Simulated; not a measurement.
# Si2OK2Pb2F6FeSn, r2SCAN: a self-consistent calculation at fixed positions

Program: an electronic-structure code (development build), plane waves with its own PAW datasets. The cell is a stack of two films. It was generated, and needn't be a real material.

## Input

Lengths are in Å, energies in eV and positions fractional. Keys for the starting density, mixing and convergence are left out.

```yaml
crystal:
  lattice:
    - [5.646701, 0.00301, 0.016937]
    - [2.825956, 4.875474, 0.019085]
    - [0.04178, 0.03024, 13.97485]
  atoms:
    - { symbol: Si, position: [0.872173, 0.475955, 0.084912] }
    - { symbol: Si, position: [0.851992, 0.437702, 0.335449] }
    - { symbol: O, position: [0.826505, 0.505714, 0.205021] }
    - { symbol: K, position: [0.19242, 0.778355, 0.21828] }
    - { symbol: K, position: [0.524334, 0.120119, 0.233584] }
    - { symbol: Pb, position: [0.189328, 0.876916, 0.513407] }
    - { symbol: Pb, position: [0.530171, 0.104886, 0.543616] }
    - { symbol: F, position: [0.718806, 0.635227, 0.768641] }
    - { symbol: F, position: [0.153132, 0.781469, 0.774954] }
    - { symbol: F, position: [0.515583, 0.260162, 0.762942] }
    - { symbol: F, position: [0.549212, 0.825161, 0.937752] }
    - { symbol: F, position: [0.09045, 0.61331, 0.934094] }
    - { symbol: F, position: [0.771328, 0.228464, 0.917162] }
    - { symbol: Fe, position: [0.155198, 0.206988, 0.850908] }
    - { symbol: Sn, position: [0.480301, 0.547602, 0.696603] }
kpoints:
  mp_grid: { grid: [4, 4, 2], shift: [0.5, 0.5, 0.0] }
magnetization:
  spin_polarized: false
scf:
  occupations: { method: fermi_dirac }
  lower_state_search: "off"
hamiltonian:
  pseudopotentials: { kind: paw }
  xc: r2scan
basis:
  ecutwfc: 500
```

## Result

- Free energy: -44144.8954 eV per cell, -2942.9930 eV per atom (its zero depends on the PAW datasets)
- Energy extrapolated to zero smearing: -44144.8041 eV per cell
- Valence electrons: 132
- k-points at the start of the run: 16
- Spin: not polarised

Electrons near each atom are the smooth valence density's integral over a sphere (radii in Å: Si 1.40, O 0.95, K 1.40, Pb 1.40, F 0.96, Fe 1.40, Sn 1.40). The spheres may overlap, only waves up to 11 Å⁻¹ are summed, and the values aren't ionic charges.

| Atom | Electrons |
|---|---|
| Si 1 | 3.38 |
| Si 2 | 3.19 |
| O 3 | 5.78 |
| K 4 | 7.82 |
| K 5 | 7.82 |
| Pb 6 | 11.97 |
| Pb 7 | 11.94 |
| F 8 | 6.71 |
| F 9 | 6.70 |
| F 10 | 6.81 |
| F 11 | 6.54 |
| F 12 | 6.54 |
| F 13 | 6.56 |
| Fe 14 | 14.47 |
| Sn 15 | 12.92 |

Long-wave Fourier components of the smooth valence density, as its integral over the cell times exp(-iG·r), in electrons:

| h k l | d, Å | Re | Im |
|---|---|---|---|
| 0 0 1 | 13.975 | 5.32 | 32.1 |
| 0 0 2 | 6.987 | -17.5 | 11.6 |
| 1 1 0 | 4.888 | 5.74 | -5.28 |
| 1 0 0 | 4.884 | -12.2 | -10.7 |
| 0 1 0 | 4.874 | 1.09 | 0.56 |
| 0 0 3 | 4.658 | -29.9 | 22.9 |
| 1 1 1 | 4.625 | -9.12 | -0.93 |
| 1 0 1 | 4.615 | 22.8 | -3.72 |
| 0 1 1 | 4.608 | -8.34 | -9.55 |
| 1 0 -1 | 4.606 | 6.87 | 16.4 |
| 1 1 -1 | 4.604 | -14.5 | -14.6 |
| 0 1 -1 | 4.596 | -16.7 | 1.36 |
| 1 1 2 | 4.019 | 3.04 | -7.80 |
| 1 0 2 | 4.009 | 11.2 | 14.2 |

This state isn't known to be the ground state.
